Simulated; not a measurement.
# S, r2SCAN: a self-consistent calculation at fixed positions

Program: an electronic-structure code (development build), plane waves with its own PAW datasets. The system is an isolated atom, molecule or cluster in a periodic box.

## Input

Lengths are in Å, energies in eV and positions fractional. Keys for the starting density, mixing and convergence are left out.

```yaml
crystal:
  lattice:
    - [9.232647, 0.0, 0.0]
    - [0.0, 9.860311, 0.0]
    - [0.0, 0.0, 9.127759]
  atoms:
    - { symbol: S, position: [0.986118, 0.654392, 0.008868] }
kpoints:
  mp_grid: { grid: [1, 1, 1], shift: [0.0, 0.0, 0.0] }
magnetization:
  spin_polarized: false
scf:
  occupations: { method: fermi_dirac }
  lower_state_search: "off"
hamiltonian:
  pseudopotentials: { kind: paw }
  xc: r2scan
basis:
  ecutwfc: 500
```

## Result

- Free energy: -901.7069 eV per cell, -901.7069 eV per atom (its zero depends on the PAW datasets)
- Energy extrapolated to zero smearing: -901.5160 eV per cell
- Valence electrons: 6
- k-points at the start of the run: 1
- Spin: not polarised

Electrons near each atom are the smooth valence density's integral over a sphere (radii in Å: S 1.32). The spheres may overlap, only waves up to 11 Å⁻¹ are summed, and the values aren't ionic charges.

| Atom | Electrons |
|---|---|
| S 1 | 4.69 |

Long-wave Fourier components of the smooth valence density, as its integral over the cell times exp(-iG·r), in electrons:

| h k l | d, Å | Re | Im |
|---|---|---|---|
| 0 1 0 | 9.860 | -3.11 | 4.54 |
| 1 0 0 | 9.233 | 5.42 | 0.47 |
| 0 0 1 | 9.128 | 5.42 | -0.30 |
| 1 1 0 | 6.739 | -3.18 | 3.87 |
| 1 -1 0 | 6.739 | -2.46 | -4.36 |
| 0 1 1 | 6.698 | -2.59 | 4.27 |
| 0 1 -1 | 6.698 | -3.05 | 3.96 |
| 1 0 1 | 6.491 | 4.93 | 0.15 |
| 1 0 -1 | 6.491 | 4.89 | 0.70 |
| 1 1 1 | 5.422 | -2.68 | 3.66 |
| 1 1 -1 | 5.422 | -3.07 | 3.34 |
| 1 -1 1 | 5.422 | -2.45 | -3.82 |
| 1 -1 -1 | 5.422 | -2.01 | -4.07 |
| 0 2 0 | 4.930 | -1.55 | -4.00 |

This state isn't known to be the ground state.
